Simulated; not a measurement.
# Nb4N4, r2SCAN: a self-consistent calculation at fixed positions

Program: an electronic-structure code (development build), plane waves with its own PAW datasets. The cell is disordered. It was generated, and needn't be a real material.

## Input

Lengths are in Å, energies in eV and positions fractional. Keys for the starting density, mixing and convergence are left out.

```yaml
crystal:
  lattice:
    - [4.541457, 1.016788, -0.208843]
    - [0.526853, 4.947894, -1.386932]
    - [1.173944, 0.960497, 5.192344]
  atoms:
    - { symbol: Nb, position: [0.478975, 0.507773, 0.008693] }
    - { symbol: Nb, position: [0.119453, 0.333132, 0.627018] }
    - { symbol: Nb, position: [0.86104, 0.921101, 0.846099] }
    - { symbol: Nb, position: [0.501153, 0.74162, 0.52516] }
    - { symbol: "N", position: [0.654913, 0.2565, 0.593101] }
    - { symbol: "N", position: [0.745582, 0.05845, 0.289434] }
    - { symbol: "N", position: [0.936647, 0.634229, 0.176794] }
    - { symbol: "N", position: [0.112828, 0.273889, 0.191188] }
kpoints:
  mp_grid: { grid: [4, 4, 4], shift: [0.5, 0.5, 0.0] }
magnetization:
  spin_polarized: false
scf:
  occupations: { method: fermi_dirac }
  lower_state_search: "off"
hamiltonian:
  pseudopotentials: { kind: paw }
  xc: r2scan
basis:
  ecutwfc: 500
```

## Result

- Free energy: -19785.6196 eV per cell, -2473.2025 eV per atom (its zero depends on the PAW datasets)
- Energy extrapolated to zero smearing: -19785.5128 eV per cell
- Valence electrons: 72
- k-points at the start of the run: 32
- Spin: not polarised

Electrons near each atom are the smooth valence density's integral over a sphere (radii in Å: Nb 1.40, N 1.02). The spheres may overlap, only waves up to 11 Å⁻¹ are summed, and the values aren't ionic charges.

| Atom | Electrons |
|---|---|
| Nb 1 | 11.11 |
| Nb 2 | 11.16 |
| Nb 3 | 11.20 |
| Nb 4 | 11.22 |
| N 5 | 4.75 |
| N 6 | 4.49 |
| N 7 | 4.63 |
| N 8 | 4.50 |

Long-wave Fourier components of the smooth valence density, as the integral over the cell of the density times exp(-iG·r), in electrons:

| h k l | d, Å | Re | Im |
|---|---|---|---|
| 0 0 1 | 5.238 | -2.44 | 7.01 |
| 0 1 0 | 4.843 | -6.17 | -0.30 |
| 1 0 0 | 4.282 | -1.09 | 5.94 |
| 1 1 0 | 3.948 | 0.67 | 2.85 |
| 0 1 -1 | 3.839 | -3.11 | 0.16 |
| 1 0 1 | 3.795 | 2.88 | 3.54 |
| 1 1 1 | 3.328 | 6.01 | 12.9 |
| 0 1 1 | 3.328 | -2.42 | 4.92 |
| 1 1 -1 | 3.003 | 8.25 | 8.11 |
| 1 0 -1 | 2.981 | 2.97 | 1.56 |
| 1 -1 0 | 2.772 | 10.5 | 16.0 |
| 1 -1 1 | 2.733 | 6.84 | -2.93 |
| 0 0 2 | 2.619 | 3.26 | -8.41 |
| 1 0 2 | 2.522 | -22.7 | -3.50 |

This state isn't known to be the ground state.
